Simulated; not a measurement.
# PbSe2, r2SCAN: a self-consistent calculation at fixed positions

Program: an electronic-structure code (development build), plane waves with its own PAW datasets. The cell is a crystal's, with a point defect. It was generated, and needn't be a real material.

## Input

Lengths are in Å, energies in eV and positions fractional. Keys for the starting density, mixing and convergence are left out.

```yaml
crystal:
  lattice:
    - [-3.045823, 0.002062, 3.11447]
    - [3.153152, -0.108, 3.221798]
    - [-0.110062, 6.42721, -0.105938]
  atoms:
    - { symbol: Pb, position: [0.494971, 0.474944, 0.46912] }
    - { symbol: Se, position: [0.955747, 0.98023, 0.475345] }
    - { symbol: Se, position: [0.455148, 0.494461, 0.992017] }
kpoints:
  mp_grid: { grid: [4, 4, 3], shift: [0.5, 0.5, 0.0] }
magnetization:
  spin_polarized: false
scf:
  occupations: { method: fermi_dirac, width: 0.0137 }
  lower_state_search: "off"
hamiltonian:
  pseudopotentials: { kind: paw }
  xc: r2scan
basis:
  ecutwfc: 500
```

## Result

- Free energy: -22875.7414 eV per cell, -7625.2471 eV per atom (its zero depends on the PAW datasets)
- Energy extrapolated to zero smearing: -22875.7379 eV per cell
- Valence electrons: 46
- k-points at the start of the run: 24
- Spin: not polarised

Electrons near each atom are the smooth valence density's integral over a sphere (radii in Å: Pb 1.40, Se 1.40). The spheres may overlap, only waves up to 11 Å⁻¹ are summed, and the values aren't ionic charges.

| Atom | Electrons |
|---|---|
| Pb 1 | 11.77 |
| Se 2 | 14.78 |
| Se 3 | 14.57 |

Long-wave Fourier components of the smooth valence density, as its integral over the cell times exp(-iG·r), in electrons:

| h k l | d, Å | Re | Im |
|---|---|---|---|
| 0 0 1 | 6.422 | -11.3 | -3.78 |
| 0 1 0 | 4.503 | -9.90 | -0.38 |
| 1 0 0 | 4.355 | -9.78 | -0.33 |
| 0 1 -1 | 3.772 | -15.6 | 0.23 |
| 1 0 1 | 3.607 | -13.8 | -7.01 |
| 0 1 1 | 3.607 | -15.3 | -1.33 |
| 1 0 -1 | 3.602 | -15.0 | -5.66 |
| 0 0 2 | 3.211 | 29.3 | 7.54 |
| 1 1 0 | 3.166 | 28.7 | 9.37 |
| 1 -1 0 | 3.097 | 29.3 | 3.46 |
| 1 1 -1 | 2.876 | -7.23 | 0.21 |
| 1 -1 1 | 2.827 | -6.99 | -0.64 |
| 1 1 1 | 2.804 | -5.59 | -4.40 |
| 1 -1 -1 | 2.753 | -6.70 | 4.13 |

This state isn't known to be the ground state.
